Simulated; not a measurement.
# Au, a composed functional: a self-consistent calculation at fixed positions

Program: an electronic-structure code (development build), plane waves with its own PAW datasets. The system is an isolated atom, molecule or cluster in a periodic box.

## Input

Lengths are in Å, energies in eV and positions fractional. Keys for the starting density, mixing and convergence are left out.

```yaml
crystal:
  lattice:
    - [8.595544, 0.0, 0.0]
    - [0.0, 9.051461, 0.0]
    - [0.0, 0.0, 8.712639]
  atoms:
    - { symbol: Au, position: [0.5, 0.5, 0.5], spin: 1.0 }
kpoints:
  mp_grid: { grid: [1, 1, 1], shift: [0.0, 0.0, 0.0] }
magnetization:
  spin_polarized: true
scf:
  occupations: { method: fermi_dirac }
hamiltonian:
  pseudopotentials: { kind: paw }
  xc: { exchange: { b88: 0.71, slater: 0.29 }, correlation: pbe }
basis:
  ecutwfc: 420
```

## Result

- Free energy: -13065.5479 eV per cell, -13065.5479 eV per atom (its zero depends on the PAW datasets)
- Energy extrapolated to zero smearing: -13065.5384 eV per cell
- Valence electrons: 19
- k-points at the start of the run: 1
- Spin: collinear
- Total spin moment of the cell: about 1.0 μB

Electrons near each atom are the smooth valence density's integral over a sphere (radii in Å: Au 1.40). The spheres may overlap, only waves up to 11 Å⁻¹ are summed, and the values aren't ionic charges. The spin moments are the program's own, from other spheres that don't overlap.

| Atom | Electrons | Spin moment, μB |
|---|---|---|
| Au 1 | 17.56 | 0.96 |

Long-wave Fourier components of the smooth valence density, as its integral over the cell times exp(-iG·r), in electrons:

| h k l | d, Å | Re | Im |
|---|---|---|---|
| 0 1 0 | 9.052 | -17.9 | 0.00 |
| 0 0 1 | 8.713 | -17.8 | 0.00 |
| 1 0 0 | 8.595 | -17.8 | 0.00 |
| 0 1 1 | 6.277 | 16.9 | 0.00 |
| 0 1 -1 | 6.277 | 16.9 | 0.00 |
| 1 1 0 | 6.233 | 16.8 | 0.00 |
| 1 -1 0 | 6.233 | 16.8 | 0.00 |
| 1 0 1 | 6.119 | 16.8 | 0.00 |
| 1 0 -1 | 6.119 | 16.8 | 0.00 |
| 1 1 1 | 5.069 | -15.9 | 0.00 |
| 1 1 -1 | 5.069 | -15.9 | 0.00 |
| 1 -1 1 | 5.069 | -15.9 | 0.00 |
| 1 -1 -1 | 5.069 | -15.9 | 0.00 |
| 0 2 0 | 4.526 | 15.2 | 0.00 |

This state isn't known to be the ground state.
